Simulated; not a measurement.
# Rb2Li2Cr2O8, PBEsol: a self-consistent calculation at fixed positions

Program: an electronic-structure code (development build), plane waves with its own PAW datasets. The cell is a slab in vacuum. It was generated, and needn't be a real material.

## Input

Lengths are in Å, energies in eV and positions fractional. Keys for the starting density, mixing and convergence are left out.

```yaml
crystal:
  lattice:
    - [5.436233, 0.0, 0.0]
    - [-0.271206, -9.374549, 0.0]
    - [0.0, 0.0, 12.399313]
  atoms:
    - { symbol: Rb, position: [0.91681, 0.004727, 0.073397] }
    - { symbol: Rb, position: [0.899383, 0.503378, 0.071407] }
    - { symbol: Li, position: [0.896325, 0.178378, 0.330761] }
    - { symbol: Li, position: [0.390773, 0.679319, 0.204551] }
    - { symbol: Cr, position: [0.886266, 0.790756, 0.341547], spin: 3.0 }
    - { symbol: Cr, position: [0.390682, 0.295575, 0.198277], spin: -3.0 }
    - { symbol: O, position: [0.864775, 0.965156, 0.329371] }
    - { symbol: O, position: [0.395692, 0.483785, 0.19763] }
    - { symbol: O, position: [0.097099, 0.225379, 0.217946] }
    - { symbol: O, position: [0.519799, 0.245996, 0.084352] }
    - { symbol: O, position: [0.556393, 0.234611, 0.30731] }
    - { symbol: O, position: [0.07146, 0.746797, 0.226608] }
    - { symbol: O, position: [0.597199, 0.742495, 0.328667] }
    - { symbol: O, position: [0.537799, 0.725222, 0.057089] }
kpoints:
  mp_grid: { grid: [4, 2, 1], shift: [0.0, 0.0, 0.0] }
magnetization:
  spin_polarized: true
scf:
  occupations: { method: cold, width: 0.0987 }
hamiltonian:
  pseudopotentials: { kind: paw }
  xc: pbesol
basis:
  ecutwfc: 420
```

## Result

- Free energy: -18025.1333 eV per cell, -1287.5095 eV per atom (its zero depends on the PAW datasets)
- Energy extrapolated to zero smearing: -18025.1333 eV per cell
- Valence electrons: 100
- k-points at the start of the run: 6
- Spin: collinear
- Total spin moment of the cell: about 0.0 μB

Electrons near each atom are the smooth valence density's integral over a sphere (radii in Å: Rb 1.40, Li 1.40, Cr 1.40, O 0.95). The spheres may overlap, only waves up to 11 Å⁻¹ are summed, and the values aren't ionic charges. The spin moments are the program's own, from other spheres that don't overlap.

| Atom | Electrons | Spin moment, μB |
|---|---|---|
| Rb 1 | 7.42 | 0.00 |
| Rb 2 | 7.44 | 0.00 |
| Li 3 | 3.38 | 0.00 |
| Li 4 | 3.77 | 0.00 |
| Cr 5 | 15.30 | 0.67 |
| Cr 6 | 15.84 | 0.01 |
| O 7 | 5.63 | -0.03 |
| O 8 | 5.58 | -0.01 |
| O 9 | 5.63 | 0.00 |
| O 10 | 5.62 | 0.00 |
| O 11 | 5.57 | 0.00 |
| O 12 | 5.54 | -0.04 |
| O 13 | 5.64 | -0.04 |
| O 14 | 5.30 | -0.84 |

Long-wave Fourier components of the smooth valence density, as the integral over the cell of the density times exp(-iG·r), in electrons:

| h k l | d, Å | Re | Im |
|---|---|---|---|
| 0 0 1 | 12.399 | 18.5 | -75.4 |
| 0 1 0 | 9.374 | -0.25 | 0.85 |
| 0 1 1 | 7.478 | -10.8 | -9.71 |
| 0 1 -1 | 7.478 | -7.42 | -10.6 |
| 0 0 2 | 6.200 | -28.3 | -9.80 |
| 1 0 0 | 5.434 | -1.32 | 9.77 |
| 0 1 2 | 5.171 | -16.8 | 20.1 |
| 0 1 -2 | 5.171 | 19.8 | -8.54 |
| 1 0 1 | 4.977 | -3.97 | -3.99 |
| 1 0 -1 | 4.977 | -9.18 | -7.17 |
| 1 -1 0 | 4.761 | 30.8 | -4.77 |
| 0 2 0 | 4.687 | -31.6 | 5.59 |
| 1 1 0 | 4.643 | 0.01 | 27.0 |
| 1 -1 1 | 4.445 | -6.11 | -26.3 |

This state isn't known to be the ground state.
